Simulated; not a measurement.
# Ga2La2O8, PBE with spin-orbit coupling: a self-consistent calculation at fixed positions

Program: an electronic-structure code (development build), plane waves with its own PAW datasets. The cell is a known structure type with other elements put in, then strained and with its atoms displaced. It was generated, and needn't be a real material.

## Input

Lengths are in Å, energies in eV and positions fractional. Keys for the starting density, mixing and convergence are left out.

```yaml
crystal:
  lattice:
    - [-3.73689, 3.891013, 3.376056]
    - [3.707165, -3.893738, 3.345482]
    - [3.679022, 3.835871, -3.379142]
  atoms:
    - { symbol: Ga, position: [0.470683, 0.513389, 0.962508] }
    - { symbol: Ga, position: [0.240339, 0.774881, 0.516273] }
    - { symbol: La, position: [0.998452, 0.003122, 0.029351] }
    - { symbol: La, position: [0.713018, 0.241304, 0.473308] }
    - { symbol: O, position: [0.533848, 0.333286, 0.166656] }
    - { symbol: O, position: [0.111675, 0.420322, 0.31204] }
    - { symbol: O, position: [0.181451, 0.342147, 0.796482] }
    - { symbol: O, position: [0.089492, 0.769463, 0.675809] }
    - { symbol: O, position: [0.207368, 0.905386, 0.302922] }
    - { symbol: O, position: [0.640079, 0.45007, 0.795544] }
    - { symbol: O, position: [0.579406, 0.870559, 0.663606] }
    - { symbol: O, position: [0.63152, 0.822162, 0.19605] }
kpoints:
  mp_grid: { grid: [4, 4, 4], shift: [0.5, 0.5, 0.5] }
magnetization:
  noncollinear: true
  spin_orbit: true
scf:
  occupations: { method: fermi_dirac, width: 0.0183 }
hamiltonian:
  pseudopotentials: { kind: paw_fr }
  xc: pbe
basis:
  ecutwfc: 420
```

## Result

- Free energy: -24612.8300 eV per cell, -2051.0692 eV per atom (its zero depends on the PAW datasets)
- Energy extrapolated to zero smearing: -24612.8130 eV per cell
- Valence electrons: 96
- k-points at the start of the run: 32
- Spin: spinor wavefunctions, with every site's spin moment under 0.01 μB

Electrons near each atom are the smooth valence density's integral over a sphere (radii in Å: Ga 1.40, La 1.40, O 0.95). The spheres may overlap, only waves up to 11 Å⁻¹ are summed, and the values aren't ionic charges.

| Atom | Electrons |
|---|---|
| Ga 1 | 15.28 |
| Ga 2 | 14.50 |
| La 3 | 8.13 |
| La 4 | 8.15 |
| O 5 | 5.48 |
| O 6 | 5.57 |
| O 7 | 5.84 |
| O 8 | 5.79 |
| O 9 | 5.64 |
| O 10 | 5.63 |
| O 11 | 5.50 |
| O 12 | 5.73 |

Long-wave Fourier components of the smooth valence density, as its integral over the cell times exp(-iG·r), in electrons:

| h k l | d, Å | Re | Im |
|---|---|---|---|
| 1 -1 0 | 5.380 | 1.15 | -0.91 |
| 0 0 1 | 5.298 | -1.81 | 1.01 |
| 0 1 -1 | 5.073 | -6.68 | -2.34 |
| 1 0 0 | 5.069 | -9.33 | -10.6 |
| 1 0 -1 | 4.993 | -8.74 | 8.48 |
| 0 1 0 | 4.949 | -6.05 | 8.26 |
| 1 -1 1 | 3.863 | 35.6 | 6.92 |
| 1 -1 -1 | 3.693 | 34.7 | 1.55 |
| 1 1 -1 | 3.361 | 1.88 | -1.20 |
| 2 -1 0 | 3.070 | -10.7 | 5.03 |
| 1 -2 1 | 3.061 | -10.8 | -16.7 |
| 0 1 -2 | 3.041 | -10.5 | 16.3 |
| 1 0 1 | 3.029 | -8.98 | 6.20 |
| 2 -1 -1 | 3.009 | -8.10 | -10.5 |

A later search on this cell and these settings reached a state 58 meV per atom lower, so the state above isn't the ground state.
